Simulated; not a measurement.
# Pt4As4S4, a composed functional: a self-consistent calculation at fixed positions

Program: an electronic-structure code (development build), plane waves with its own PAW datasets. The cell is a known structure type with other elements put in, then strained and with its atoms displaced. It was generated, and needn't be a real material.

## Input

Lengths are in Å, energies in eV and positions fractional. Keys for the starting density, mixing and convergence are left out.

```yaml
crystal:
  lattice:
    - [5.85208, 0.014888, -0.002819]
    - [0.014888, 5.755757, 0.081209]
    - [-0.002819, 0.081209, 5.834662]
  atoms:
    - { symbol: Pt, position: [0.992054, 0.989997, 0.990878] }
    - { symbol: Pt, position: [0.530618, 0.002239, 0.497217] }
    - { symbol: Pt, position: [0.513769, 0.490112, 0.999295] }
    - { symbol: Pt, position: [0.988797, 0.491476, 0.528715] }
    - { symbol: As, position: [0.622686, 0.597256, 0.612061] }
    - { symbol: As, position: [0.89823, 0.379406, 0.123118] }
    - { symbol: As, position: [0.129682, 0.875832, 0.377382] }
    - { symbol: As, position: [0.411477, 0.113971, 0.900653] }
    - { symbol: S, position: [0.3949, 0.385231, 0.390956] }
    - { symbol: S, position: [0.127737, 0.631714, 0.897702] }
    - { symbol: S, position: [0.867254, 0.127505, 0.590165] }
    - { symbol: S, position: [0.619797, 0.891789, 0.120145] }
kpoints:
  mp_grid: { grid: [3, 3, 3], shift: [0.5, 0.5, 0.5] }
magnetization:
  spin_polarized: false
scf:
  occupations: { method: gaussian, width: 0.2231 }
  lower_state_search: "off"
hamiltonian:
  pseudopotentials: { kind: paw }
  xc: { exchange: r2scan, correlation: pbe }
basis:
  ecutwfc: 500
```

## Result

- Free energy: -73222.4569 eV per cell, -6101.8714 eV per atom (its zero depends on the PAW datasets)
- Energy extrapolated to zero smearing: -73222.3785 eV per cell
- Valence electrons: 156
- k-points at the start of the run: 14
- Spin: not polarised

Electrons near each atom are the smooth valence density's integral over a sphere (radii in Å: Pt 1.40, As 1.40, S 1.32). The spheres may overlap, only waves up to 11 Å⁻¹ are summed, and the values aren't ionic charges.

| Atom | Electrons |
|---|---|
| Pt 1 | 17.31 |
| Pt 2 | 17.44 |
| Pt 3 | 17.35 |
| Pt 4 | 17.42 |
| As 5 | 14.60 |
| As 6 | 14.31 |
| As 7 | 14.20 |
| As 8 | 14.47 |
| S 9 | 5.59 |
| S 10 | 5.63 |
| S 11 | 5.84 |
| S 12 | 5.74 |

Long-wave Fourier components of the smooth valence density, as its integral over the cell times exp(-iG·r), in electrons:

| h k l | d, Å | Re | Im |
|---|---|---|---|
| 1 0 0 | 5.852 | -1.43 | 7.12 |
| 0 0 1 | 5.833 | 0.44 | 0.48 |
| 0 1 0 | 5.754 | -0.80 | -1.97 |
| 0 1 1 | 4.155 | 2.44 | -17.4 |
| 1 0 -1 | 4.133 | 2.03 | 10.9 |
| 1 0 1 | 4.129 | -2.92 | -16.2 |
| 1 1 0 | 4.114 | 1.60 | -11.6 |
| 1 -1 0 | 4.092 | -4.51 | -16.4 |
| 0 1 -1 | 4.040 | 2.04 | -11.0 |
| 1 1 1 | 3.393 | 21.7 | -6.42 |
| 1 -1 -1 | 3.383 | 23.4 | -10.4 |
| 1 1 -1 | 3.332 | 24.2 | 11.1 |
| 1 -1 1 | 3.318 | 25.0 | 5.30 |
| 2 0 0 | 2.926 | 48.7 | -4.74 |

This state isn't known to be the ground state.
